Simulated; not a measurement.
# Fe2, PBE: a self-consistent calculation at fixed positions

Program: an electronic-structure code (development build), plane waves with its own PAW datasets. The cell is a known structure type with other elements put in, at an estimated volume. It was generated, and needn't be a real material.

## Input

Lengths are in Å, energies in eV and positions fractional. Keys for the starting density, mixing and convergence are left out.

```yaml
crystal:
  lattice:
    - [2.45563185, 0.0, 0.0]
    - [0.0, 2.45563185, 0.0]
    - [0.0, 0.0, 3.47278787]
  atoms:
    - { symbol: Fe, position: [0.0, 0.0, 0.0], spin: 2.81, spin_axis: [0.9563, 0.11339, 0.2695] }
    - { symbol: Fe, position: [0.5, 0.5, 0.5], spin: 2.81, spin_axis: [-0.22954, -0.52355, -0.82049] }
kpoints:
  mp_grid: { grid: [7, 7, 5], shift: [0.5, 0.5, 0.5] }
magnetization:
  noncollinear: true
  spin_orbit: false
scf:
  occupations: { method: fermi_dirac }
hamiltonian:
  pseudopotentials: { kind: paw }
  xc: pbe
basis:
  ecutwfc: 420
```

## Result

The moments were held by a constraint that the input above leaves out: spin_locking {"lock_directions": true}.

- Free energy: -8960.7921 eV per cell, -4480.3961 eV per atom (its zero depends on the PAW datasets)
- Energy extrapolated to zero smearing: -8960.7433 eV per cell
- Valence electrons: 32
- k-points at the start of the run: 30
- Spin: spinor wavefunctions
- Total spin moment of the cell: about (0.9, -0.5, -0.7) μB

Electrons near each atom are the smooth valence density's integral over a sphere (radii in Å: Fe 1.40). The spheres may overlap, only waves up to 11 Å⁻¹ are summed, and the values aren't ionic charges. The spin moments are the program's own, under a smooth weight round each atom that overlaps its neighbours', so an atom can show some of a neighbour's spin and they needn't add up to the total.

| Atom | Electrons | Spin moment (x, y, z), μB |
|---|---|---|
| Fe 1 | 16.36 | 1.15, 0.12, 0.30 |
| Fe 2 | 16.36 | -0.25, -0.63, -0.98 |

Long-wave Fourier components of the smooth valence density, as its integral over the cell times exp(-iG·r), in electrons:

| h k l | d, Å | Re | Im |
|---|---|---|---|
| 0 1 1 | 2.005 | 16.7 | 0.00 |
| 0 1 -1 | 2.005 | 16.7 | 0.00 |
| 1 0 1 | 2.005 | 16.7 | 0.00 |
| 1 0 -1 | 2.005 | 16.7 | 0.00 |
| 0 0 2 | 1.736 | 14.3 | 0.00 |
| 1 1 0 | 1.736 | 14.3 | 0.00 |
| 1 -1 0 | 1.736 | 14.3 | 0.00 |
| 1 1 2 | 1.228 | 8.32 | 0.00 |
| 1 1 -2 | 1.228 | 8.32 | 0.00 |
| 1 -1 2 | 1.228 | 8.32 | 0.00 |
| 1 -1 -2 | 1.228 | 8.32 | 0.00 |
| 0 2 0 | 1.228 | 8.34 | 0.00 |
| 2 0 0 | 1.228 | 8.34 | 0.00 |
| 0 1 3 | 1.047 | 5.61 | 0.00 |
